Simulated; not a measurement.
# Br4Cu3PtSe4Hg4, PBEsol: a self-consistent calculation at fixed positions

Program: an electronic-structure code (development build), plane waves with its own PAW datasets. The cell is a crystal's, with a point defect. It was generated, and needn't be a real material.

## Input

Lengths are in Å, energies in eV and positions fractional. Keys for the starting density, mixing and convergence are left out.

```yaml
crystal:
  lattice:
    - [10.151267, 0.037494, -0.013687]
    - [0.015849, 4.301868, 0.02577]
    - [-0.012419, 0.055318, 9.202485]
  atoms:
    - { symbol: Br, position: [0.249722, 0.018522, 0.466687] }
    - { symbol: Br, position: [0.747312, 0.039938, 0.539524] }
    - { symbol: Cu, position: [0.107084, 0.007646, 0.219418] }
    - { symbol: Pt, position: [0.41417, 0.020976, 0.208349] }
    - { symbol: Cu, position: [0.601524, 0.97047, 0.803062] }
    - { symbol: Cu, position: [0.915183, 0.985185, 0.797749] }
    - { symbol: Br, position: [0.240665, 0.968436, 0.028669] }
    - { symbol: Br, position: [0.753799, 0.961427, 0.987689] }
    - { symbol: Se, position: [0.012705, 0.512235, 0.770735] }
    - { symbol: Se, position: [0.480893, 0.496835, 0.760792] }
    - { symbol: Se, position: [0.500504, 0.488147, 0.238079] }
    - { symbol: Se, position: [0.999425, 0.504268, 0.249813] }
    - { symbol: Hg, position: [0.273693, 0.459498, 0.782223] }
    - { symbol: Hg, position: [0.744554, 0.489373, 0.219069] }
    - { symbol: Hg, position: [0.007028, 0.482717, 0.502617] }
    - { symbol: Hg, position: [0.494831, 0.509704, 0.51359] }
kpoints:
  mp_grid: { grid: [2, 4, 2], shift: [0.0, 0.5, 0.0] }
magnetization:
  spin_polarized: false
scf:
  occupations: { method: fermi_dirac }
  lower_state_search: "off"
hamiltonian:
  pseudopotentials: { kind: paw }
  xc: pbesol
basis:
  ecutwfc: 420
```

## Result

- Free energy: -119465.0708 eV per cell, -7466.5669 eV per atom (its zero depends on the PAW datasets)
- Energy extrapolated to zero smearing: -119464.9991 eV per cell
- Valence electrons: 247
- k-points at the start of the run: 8
- Spin: not polarised

Electrons near each atom are the smooth valence density's integral over a sphere (radii in Å: Br 1.40, Cu 1.40, Pt 1.40, Se 1.40, Hg 1.40). The spheres may overlap, only waves up to 11 Å⁻¹ are summed, and the values aren't ionic charges.

| Atom | Electrons |
|---|---|
| Br 1 | 6.03 |
| Br 2 | 5.98 |
| Cu 3 | 18.63 |
| Pt 4 | 17.18 |
| Cu 5 | 18.47 |
| Cu 6 | 18.54 |
| Br 7 | 6.25 |
| Br 8 | 6.16 |
| Se 9 | 15.15 |
| Se 10 | 15.75 |
| Se 11 | 15.46 |
| Se 12 | 15.23 |
| Hg 13 | 18.85 |
| Hg 14 | 18.59 |
| Hg 15 | 18.68 |
| Hg 16 | 18.72 |

Long-wave Fourier components of the smooth valence density, as its integral over the cell times exp(-iG·r), in electrons:

| h k l | d, Å | Re | Im |
|---|---|---|---|
| 1 0 0 | 10.151 | -2.15 | -4.10 |
| 0 0 1 | 9.202 | -6.57 | 1.82 |
| 1 0 -1 | 6.827 | 2.38 | 5.59 |
| 1 0 1 | 6.808 | -5.18 | 0.49 |
| 2 0 0 | 5.075 | 58.6 | -1.06 |
| 0 0 2 | 4.601 | -87.2 | 5.26 |
| 2 0 -1 | 4.449 | -18.0 | -4.04 |
| 2 0 1 | 4.439 | -37.0 | 4.20 |
| 0 1 0 | 4.301 | -32.8 | -3.33 |
| 1 0 -2 | 4.195 | 4.34 | -3.61 |
| 1 0 2 | 4.186 | -4.05 | 7.90 |
| 1 1 0 | 3.971 | -1.06 | 4.07 |
| 1 -1 0 | 3.950 | 11.5 | 3.15 |
| 0 1 1 | 3.915 | 31.7 | 4.37 |

This state isn't known to be the ground state.
